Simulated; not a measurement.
# Ba2H2I2, r2SCAN: a self-consistent calculation at fixed positions

Program: an electronic-structure code (development build), plane waves with its own PAW datasets. The cell is a slab in vacuum. It was generated, and needn't be a real material.

## Input

Lengths are in Å, energies in eV and positions fractional. Keys for the starting density, mixing and convergence are left out.

```yaml
crystal:
  lattice:
    - [6.947746, 0.0, 0.0]
    - [-3.34763, -8.635956, 0.0]
    - [0.0, 0.0, 10.089816]
  atoms:
    - { symbol: Ba, position: [0.638912, 0.331296, 0.215142] }
    - { symbol: Ba, position: [0.454817, 0.827655, 0.055549] }
    - { symbol: H, position: [0.77997, 0.125855, 0.124287] }
    - { symbol: H, position: [0.277836, 0.087356, 0.181103] }
    - { symbol: I, position: [0.882839, 0.729326, 0.081769] }
    - { symbol: I, position: [0.19493, 0.408368, 0.200888] }
kpoints:
  mp_grid: { grid: [3, 2, 1], shift: [0.0, 0.5, 0.0] }
magnetization:
  spin_polarized: false
scf:
  occupations: { method: fermi_dirac, width: 0.038 }
  lower_state_search: "off"
hamiltonian:
  pseudopotentials: { kind: paw }
  xc: r2scan
basis:
  ecutwfc: 500
```

## Result

- Free energy: -27021.3058 eV per cell, -4503.5510 eV per atom (its zero depends on the PAW datasets)
- Energy extrapolated to zero smearing: -27021.3058 eV per cell
- Valence electrons: 56
- k-points at the start of the run: 3
- Spin: not polarised

Electrons near each atom are the smooth valence density's integral over a sphere (radii in Å: Ba 1.40, H 0.66, I 1.40). The spheres may overlap, only waves up to 11 Å⁻¹ are summed, and the values aren't ionic charges.

| Atom | Electrons |
|---|---|
| Ba 1 | 7.29 |
| Ba 2 | 7.25 |
| H 3 | 0.59 |
| H 4 | 0.57 |
| I 5 | 15.12 |
| I 6 | 15.11 |

Long-wave Fourier components of the smooth valence density, as the integral over the cell of the density times exp(-iG·r), in electrons:

| h k l | d, Å | Re | Im |
|---|---|---|---|
| 0 0 1 | 10.090 | 30.5 | -37.0 |
| 0 1 0 | 8.636 | -13.8 | 5.70 |
| 0 1 1 | 6.561 | -7.78 | 28.2 |
| 0 1 -1 | 6.561 | 3.47 | 0.45 |
| 1 0 0 | 6.478 | 4.86 | -0.60 |
| 1 -1 0 | 6.413 | 4.35 | 0.55 |
| 1 0 1 | 5.451 | -0.24 | 0.79 |
| 1 0 -1 | 5.451 | 8.10 | 7.54 |
| 1 -1 1 | 5.412 | 5.84 | -5.94 |
| 1 -1 -1 | 5.412 | 0.18 | 0.32 |
| 0 0 2 | 5.045 | -5.81 | -29.0 |
| 1 1 0 | 4.465 | -16.1 | 12.1 |
| 1 -2 0 | 4.401 | -14.2 | -9.66 |
| 0 1 2 | 4.356 | 19.0 | 27.0 |

This state isn't known to be the ground state.
